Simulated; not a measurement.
# TiInAu2, PBEsol: a self-consistent calculation at fixed positions

Program: an electronic-structure code (development build), plane waves with its own PAW datasets. The cell is strained, with displaced atoms. It was generated, and needn't be a real material.

## Input

Lengths are in Å, energies in eV and positions fractional. Keys for the starting density, mixing and convergence are left out.

```yaml
crystal:
  lattice:
    - [-1.5e-05, 3.261202, 3.265107]
    - [3.26347, -0.003351, 3.268444]
    - [3.26632, 3.267389, -0.006202]
  atoms:
    - { symbol: Ti, position: [0.544907, 0.581092, 0.412149] }
    - { symbol: In, position: [0.023854, 0.968663, 0.990831] }
    - { symbol: Au, position: [0.250604, 0.268173, 0.226129] }
    - { symbol: Au, position: [0.768966, 0.735719, 0.768262] }
kpoints:
  mp_grid: { grid: [5, 5, 5], shift: [0.0, 0.5, 0.5] }
magnetization:
  spin_polarized: false
scf:
  occupations: { method: fermi_dirac }
  lower_state_search: "off"
hamiltonian:
  pseudopotentials: { kind: paw }
  xc: pbesol
basis:
  ecutwfc: 420
```

## Result

- Free energy: -34014.2515 eV per cell, -8503.5629 eV per atom (its zero depends on the PAW datasets)
- Energy extrapolated to zero smearing: -34014.2166 eV per cell
- Valence electrons: 63
- k-points at the start of the run: 63
- Spin: not polarised

Electrons near each atom are the smooth valence density's integral over a sphere (radii in Å: Ti 1.40, In 1.40, Au 1.40). The spheres may overlap, only waves up to 11 Å⁻¹ are summed, and the values aren't ionic charges.

| Atom | Electrons |
|---|---|
| Ti 1 | 10.99 |
| In 2 | 11.70 |
| Au 3 | 18.03 |
| Au 4 | 18.05 |

Long-wave Fourier components of the smooth valence density, as its integral over the cell times exp(-iG·r), in electrons:

| h k l | d, Å | Re | Im |
|---|---|---|---|
| 0 0 1 | 3.778 | 5.40 | -3.94 |
| 0 1 0 | 3.774 | -1.42 | 5.98 |
| 1 0 0 | 3.769 | 2.29 | 0.95 |
| 1 1 1 | 3.769 | -1.77 | 3.12 |
| 1 1 0 | 3.270 | -11.6 | -3.36 |
| 1 0 1 | 3.266 | -9.11 | 2.44 |
| 0 1 1 | 3.265 | -9.51 | 2.25 |
| 0 1 -1 | 2.314 | 25.4 | -4.65 |
| 1 0 -1 | 2.311 | 26.8 | -6.73 |
| 1 1 2 | 2.310 | 28.1 | 2.00 |
| 1 2 1 | 2.309 | 27.0 | -3.37 |
| 1 -1 0 | 2.308 | 28.1 | -1.50 |
| 2 1 1 | 2.307 | 27.7 | -5.10 |
| 1 1 -1 | 1.974 | 1.21 | 4.81 |

This state isn't known to be the ground state.
